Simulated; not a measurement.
# Pd2La2Sb4, PBE: a self-consistent calculation at fixed positions

Program: an electronic-structure code (development build), plane waves with its own PAW datasets. The cell is a known structure type with other elements put in, then strained and with its atoms displaced. It was generated, and needn't be a real material.

## Input

Lengths are in Å, energies in eV and positions fractional. Keys for the starting density, mixing and convergence are left out.

```yaml
crystal:
  lattice:
    - [4.183408, -0.027258, -0.015189]
    - [-0.027258, 4.255194, 0.071386]
    - [-0.037587, 0.176656, 10.711055]
  atoms:
    - { symbol: Pd, position: [0.78048, 0.257311, 0.001347] }
    - { symbol: Pd, position: [0.271482, 0.734594, 0.004844] }
    - { symbol: La, position: [0.259065, 0.285703, 0.761411] }
    - { symbol: La, position: [0.798694, 0.723931, 0.242649] }
    - { symbol: Sb, position: [0.257834, 0.265729, 0.331862] }
    - { symbol: Sb, position: [0.773921, 0.773927, 0.695458] }
    - { symbol: Sb, position: [0.779771, 0.238903, 0.488981] }
    - { symbol: Sb, position: [0.20391, 0.80185, 0.50257] }
kpoints:
  mp_grid: { grid: [4, 4, 2], shift: [0.5, 0.5, 0.5] }
magnetization:
  spin_polarized: false
scf:
  occupations: { method: cold, width: 0.0907 }
  lower_state_search: "off"
hamiltonian:
  pseudopotentials: { kind: paw }
  xc: pbe
basis:
  ecutwfc: 420
```

## Result

- Free energy: -52381.5208 eV per cell, -6547.6901 eV per atom (its zero depends on the PAW datasets)
- Energy extrapolated to zero smearing: -52381.5189 eV per cell
- Valence electrons: 118
- k-points at the start of the run: 16
- Spin: not polarised

Electrons near each atom are the smooth valence density's integral over a sphere (radii in Å: Pd 1.40, La 1.40, Sb 1.40). The spheres may overlap, only waves up to 11 Å⁻¹ are summed, and the values aren't ionic charges.

| Atom | Electrons |
|---|---|
| Pd 1 | 17.04 |
| Pd 2 | 17.04 |
| La 3 | 8.32 |
| La 4 | 8.33 |
| Sb 5 | 13.56 |
| Sb 6 | 13.42 |
| Sb 7 | 13.51 |
| Sb 8 | 13.49 |

Long-wave Fourier components of the smooth valence density, as its integral over the cell times exp(-iG·r), in electrons:

| h k l | d, Å | Re | Im |
|---|---|---|---|
| 0 0 1 | 10.706 | -4.32 | -0.41 |
| 0 0 2 | 5.353 | 24.4 | 3.25 |
| 0 1 0 | 4.253 | 0.41 | -0.59 |
| 1 0 0 | 4.183 | 8.74 | -0.24 |
| 0 1 1 | 3.998 | -14.9 | 4.18 |
| 0 1 -1 | 3.908 | 2.25 | -0.17 |
| 1 0 -1 | 3.905 | 3.00 | 1.34 |
| 1 0 1 | 3.887 | -12.0 | 1.00 |
| 0 0 3 | 3.569 | 23.4 | -8.11 |
| 0 1 2 | 3.385 | 20.8 | -4.79 |
| 1 0 -2 | 3.307 | -9.89 | -0.98 |
| 1 0 2 | 3.285 | 16.1 | -3.35 |
| 0 1 -2 | 3.277 | -14.1 | -1.23 |
| 1 -1 0 | 3.002 | -13.5 | 0.77 |

This state isn't known to be the ground state.
